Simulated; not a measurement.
# YbHg, PBE: a self-consistent calculation at fixed positions

Program: an electronic-structure code (development build), plane waves with its own PAW datasets. The cell is a known structure type with other elements put in, then strained and with its atoms displaced. It was generated, and needn't be a real material.

## Input

Lengths are in Å, energies in eV and positions fractional. Keys for the starting density, mixing and convergence are left out.

```yaml
crystal:
  lattice:
    - [3.603676, -0.054487, 0.026952]
    - [-0.054487, 3.684768, 0.145747]
    - [0.026952, 0.145747, 3.630079]
  atoms:
    - { symbol: Yb, position: [0.522054, 0.460279, 0.474179] }
    - { symbol: Hg, position: [0.995406, 0.061044, 0.036107] }
kpoints:
  mp_grid: { grid: [5, 5, 5], shift: [0.0, 0.0, 0.5] }
magnetization:
  spin_polarized: false
scf:
  occupations: { method: fermi_dirac }
  lower_state_search: "off"
hamiltonian:
  pseudopotentials: { kind: paw }
  xc: pbe
basis:
  ecutwfc: 420
```

## Result

- Free energy: -27609.2547 eV per cell, -13804.6273 eV per atom (its zero depends on the PAW datasets)
- Energy extrapolated to zero smearing: -27609.2072 eV per cell
- Valence electrons: 44
- k-points at the start of the run: 63
- Spin: not polarised

Electrons near each atom are the smooth valence density's integral over a sphere (radii in Å: Yb 1.40, Hg 1.40). The spheres may overlap, only waves up to 11 Å⁻¹ are summed, and the values aren't ionic charges.

| Atom | Electrons |
|---|---|
| Yb 1 | 22.11 |
| Hg 2 | 18.74 |

Long-wave Fourier components of the smooth valence density, as the integral over the cell of the density times exp(-iG·r), in electrons:

| h k l | d, Å | Re | Im |
|---|---|---|---|
| 0 1 0 | 3.675 | -4.27 | -9.96 |
| 0 0 1 | 3.621 | -3.91 | -6.17 |
| 1 0 0 | 3.602 | -3.63 | 2.92 |
| 0 1 1 | 2.689 | 23.3 | -0.33 |
| 1 -1 0 | 2.613 | 23.9 | -1.31 |
| 1 0 1 | 2.575 | 25.4 | -1.76 |
| 1 1 0 | 2.534 | 24.5 | -2.04 |
| 1 0 -1 | 2.533 | 24.3 | -1.69 |
| 0 1 -1 | 2.482 | 24.6 | -0.35 |
| 1 -1 -1 | 2.165 | -4.15 | 12.0 |
| 1 1 1 | 2.144 | -5.27 | -8.15 |
| 1 -1 1 | 2.075 | -4.15 | 4.29 |
| 1 1 -1 | 2.014 | -4.36 | -0.37 |
| 0 2 0 | 1.837 | 14.3 | 0.52 |

This state isn't known to be the ground state.
